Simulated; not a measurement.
# CsAlMo2O8Pb, a composed functional: a self-consistent calculation at fixed positions

Program: an electronic-structure code (development build), plane waves with its own PAW datasets. The cell is a crystal's, with a point defect. It was generated, and needn't be a real material.

## Input

Lengths are in Å, energies in eV and positions fractional. Keys for the starting density, mixing and convergence are left out.

```yaml
crystal:
  lattice:
    - [6.004468, -0.032649, 0.022901]
    - [-3.030509, 5.120677, -0.024687]
    - [0.033157, -0.022129, 8.526544]
  atoms:
    - { symbol: Cs, position: [0.004469, 0.996202, 0.00093] }
    - { symbol: Al, position: [0.999779, 0.008122, 0.49331] }
    - { symbol: Mo, position: [0.318693, 0.655897, 0.696586] }
    - { symbol: Mo, position: [0.667057, 0.346561, 0.304176] }
    - { symbol: O, position: [0.331049, 0.682441, 0.906796] }
    - { symbol: O, position: [0.662193, 0.329333, 0.079505] }
    - { symbol: O, position: [0.156853, 0.31257, 0.644268] }
    - { symbol: O, position: [0.673094, 0.837342, 0.633102] }
    - { symbol: O, position: [0.137292, 0.828591, 0.634575] }
    - { symbol: O, position: [0.308698, 0.162215, 0.350879] }
    - { symbol: O, position: [0.843058, 0.68418, 0.36249] }
    - { symbol: O, position: [0.847512, 0.155856, 0.360503] }
    - { symbol: Pb, position: [0.52184, 0.290158, 0.668372] }
kpoints:
  mp_grid: { grid: [4, 4, 2], shift: [0.5, 0.0, 0.5] }
magnetization:
  spin_polarized: false
scf:
  occupations: { method: methfessel_paxton, width: 0.057 }
  lower_state_search: "off"
hamiltonian:
  pseudopotentials: { kind: paw }
  xc:
    exchange: { pbe: { weight: 1.0, kappa: 0.499, mu: 0.151 } }
    correlation: lda
basis:
  ecutwfc: 420
```

## Result

- Free energy: -32533.4313 eV per cell, -2502.5716 eV per atom (its zero depends on the PAW datasets)
- Energy extrapolated to zero smearing: -32533.4322 eV per cell
- Valence electrons: 102
- k-points at the start of the run: 16
- Spin: not polarised

Electrons near each atom are the smooth valence density's integral over a sphere (radii in Å: Cs 1.40, Al 1.40, Mo 1.40, O 0.95, Pb 1.40). The spheres may overlap, only waves up to 11 Å⁻¹ are summed, and the values aren't ionic charges.

| Atom | Electrons |
|---|---|
| Cs 1 | 6.67 |
| Al 2 | 2.73 |
| Mo 3 | 13.69 |
| Mo 4 | 13.29 |
| O 5 | 5.60 |
| O 6 | 5.52 |
| O 7 | 5.80 |
| O 8 | 5.66 |
| O 9 | 5.68 |
| O 10 | 5.68 |
| O 11 | 5.74 |
| O 12 | 5.63 |
| Pb 13 | 11.98 |

Long-wave Fourier components of the smooth valence density, as its integral over the cell times exp(-iG·r), in electrons:

| h k l | d, Å | Re | Im |
|---|---|---|---|
| 0 0 1 | 8.526 | -21.6 | 10.9 |
| 1 -1 0 | 5.200 | 0.57 | -11.7 |
| 1 0 0 | 5.151 | -10.6 | 0.94 |
| 0 1 0 | 5.104 | -5.27 | -9.95 |
| 1 -1 1 | 4.458 | -21.9 | 3.23 |
| 1 -1 -1 | 4.421 | 15.4 | 4.80 |
| 1 0 1 | 4.417 | 28.2 | -9.31 |
| 1 0 -1 | 4.401 | -23.9 | 6.95 |
| 0 1 -1 | 4.389 | 18.9 | 6.87 |
| 0 1 1 | 4.370 | -18.0 | 1.38 |
| 0 0 2 | 4.263 | -15.1 | -7.98 |
| 1 -1 2 | 3.312 | 7.33 | 2.96 |
| 1 0 2 | 3.291 | 3.04 | 7.97 |
| 1 -1 -2 | 3.282 | 3.71 | 4.11 |

This state isn't known to be the ground state.
